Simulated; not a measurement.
# LaNb, r2SCAN: a self-consistent calculation at fixed positions

Program: an electronic-structure code (development build), plane waves with its own PAW datasets. The cell is a known structure type with other elements put in, at an estimated volume. It was generated, and needn't be a real material.

## Input

Lengths are in Å, energies in eV and positions fractional. Keys for the starting density, mixing and convergence are left out.

```yaml
crystal:
  lattice:
    - [0.0, 3.03871691, 3.03871691]
    - [3.03871691, 0.0, 3.03871691]
    - [3.03871691, 3.03871691, 0.0]
  atoms:
    - { symbol: La, position: [0.0, 0.0, 0.0] }
    - { symbol: Nb, position: [0.5, 0.5, 0.5] }
kpoints:
  mp_grid: { grid: [5, 5, 5], shift: [0.0, 0.0, 0.0] }
magnetization:
  spin_polarized: false
scf:
  occupations: { method: cold, width: 0.0312 }
  lower_state_search: "off"
hamiltonian:
  pseudopotentials: { kind: paw }
  xc: r2scan
basis:
  ecutwfc: 500
```

## Result

- Free energy: -10825.3895 eV per cell, -5412.6947 eV per atom (its zero depends on the PAW datasets)
- Energy extrapolated to zero smearing: -10825.3899 eV per cell
- Valence electrons: 24
- k-points at the start of the run: 10
- Spin: not polarised

Electrons near each atom are the smooth valence density's integral over a sphere (radii in Å: La 1.40, Nb 1.40). The spheres may overlap, only waves up to 11 Å⁻¹ are summed, and the values aren't ionic charges.

| Atom | Electrons |
|---|---|
| La 1 | 8.46 |
| Nb 2 | 11.32 |

Long-wave Fourier components of the smooth valence density, as its integral over the cell times exp(-iG·r), in electrons:

| h k l | d, Å | Re | Im |
|---|---|---|---|
| 0 0 1 | 3.509 | -2.81 | 0.00 |
| 0 1 0 | 3.509 | -2.81 | 0.00 |
| 1 0 0 | 3.509 | -2.81 | 0.00 |
| 1 1 1 | 3.509 | -2.81 | 0.00 |
| 0 1 1 | 3.039 | 10.9 | 0.00 |
| 1 0 1 | 3.039 | 10.9 | 0.00 |
| 1 1 0 | 3.039 | 10.9 | 0.00 |
| 0 1 -1 | 2.149 | 6.06 | 0.00 |
| 1 0 -1 | 2.149 | 6.06 | 0.00 |
| 1 1 2 | 2.149 | 6.06 | 0.00 |
| 1 -1 0 | 2.149 | 6.06 | 0.00 |
| 1 2 1 | 2.149 | 6.06 | 0.00 |
| 2 1 1 | 2.149 | 6.06 | 0.00 |
| 1 1 -1 | 1.832 | -2.24 | 0.00 |

This state isn't known to be the ground state.
